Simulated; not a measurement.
# Ni2SnCu, a composed functional: a self-consistent calculation at fixed positions

Program: an electronic-structure code (development build), plane waves with its own PAW datasets. The cell is a known structure type with other elements put in, then strained and with its atoms displaced. It was generated, and needn't be a real material.

## Input

Lengths are in Å, energies in eV and positions fractional. Keys for the starting density, mixing and convergence are left out.

```yaml
crystal:
  lattice:
    - [-0.016274, 2.94155, 2.956412]
    - [2.958289, -0.037432, 2.97757]
    - [2.944729, 2.949148, -0.023871]
  atoms:
    - { symbol: Ni, position: [0.218385, 0.303105, 0.227186] }
    - { symbol: Ni, position: [0.810013, 0.775357, 0.696747] }
    - { symbol: Sn, position: [0.471518, 0.493643, 0.51156] }
    - { symbol: Cu, position: [0.959395, 0.011675, 0.032129] }
kpoints:
  mp_grid: { grid: [5, 5, 5], shift: [0.5, 0.5, 0.5] }
magnetization:
  spin_polarized: false
scf:
  occupations: { method: cold, width: 0.2442 }
  lower_state_search: "off"
hamiltonian:
  pseudopotentials: { kind: paw }
  xc: { exchange: pbe, correlation: pbe }
basis:
  ecutwfc: 420
```

## Result

- Free energy: -24328.6251 eV per cell, -6082.1563 eV per atom (its zero depends on the PAW datasets)
- Energy extrapolated to zero smearing: -24328.6302 eV per cell
- Valence electrons: 69
- k-points at the start of the run: 63
- Spin: not polarised

Electrons near each atom are the smooth valence density's integral over a sphere (radii in Å: Ni 1.38, Sn 1.40, Cu 1.40). The spheres may overlap, only waves up to 11 Å⁻¹ are summed, and the values aren't ionic charges.

| Atom | Electrons |
|---|---|
| Ni 1 | 17.96 |
| Ni 2 | 18.01 |
| Sn 3 | 12.66 |
| Cu 4 | 18.85 |

Long-wave Fourier components of the smooth valence density, as the integral over the cell of the density times exp(-iG·r), in electrons:

| h k l | d, Å | Re | Im |
|---|---|---|---|
| 0 1 0 | 3.454 | 3.83 | -0.87 |
| 0 0 1 | 3.433 | 3.35 | -3.09 |
| 1 0 0 | 3.422 | 14.2 | 1.53 |
| 1 1 1 | 3.397 | 3.42 | -1.33 |
| 1 1 0 | 2.979 | -2.96 | 13.3 |
| 1 0 1 | 2.964 | -3.85 | -2.35 |
| 0 1 1 | 2.959 | -4.69 | -4.03 |
| 0 1 -1 | 2.117 | 36.7 | -8.10 |
| 1 -1 0 | 2.105 | 36.7 | 7.75 |
| 1 0 -1 | 2.100 | 35.0 | 0.05 |
| 1 2 1 | 2.098 | 37.7 | -7.41 |
| 2 1 1 | 2.085 | 36.3 | 0.77 |
| 1 1 2 | 2.084 | 38.3 | 0.90 |
| 1 2 0 | 1.803 | 4.16 | 1.16 |

This state isn't known to be the ground state. Spin polarisation was switched off, and a magnetic state may lie much lower.
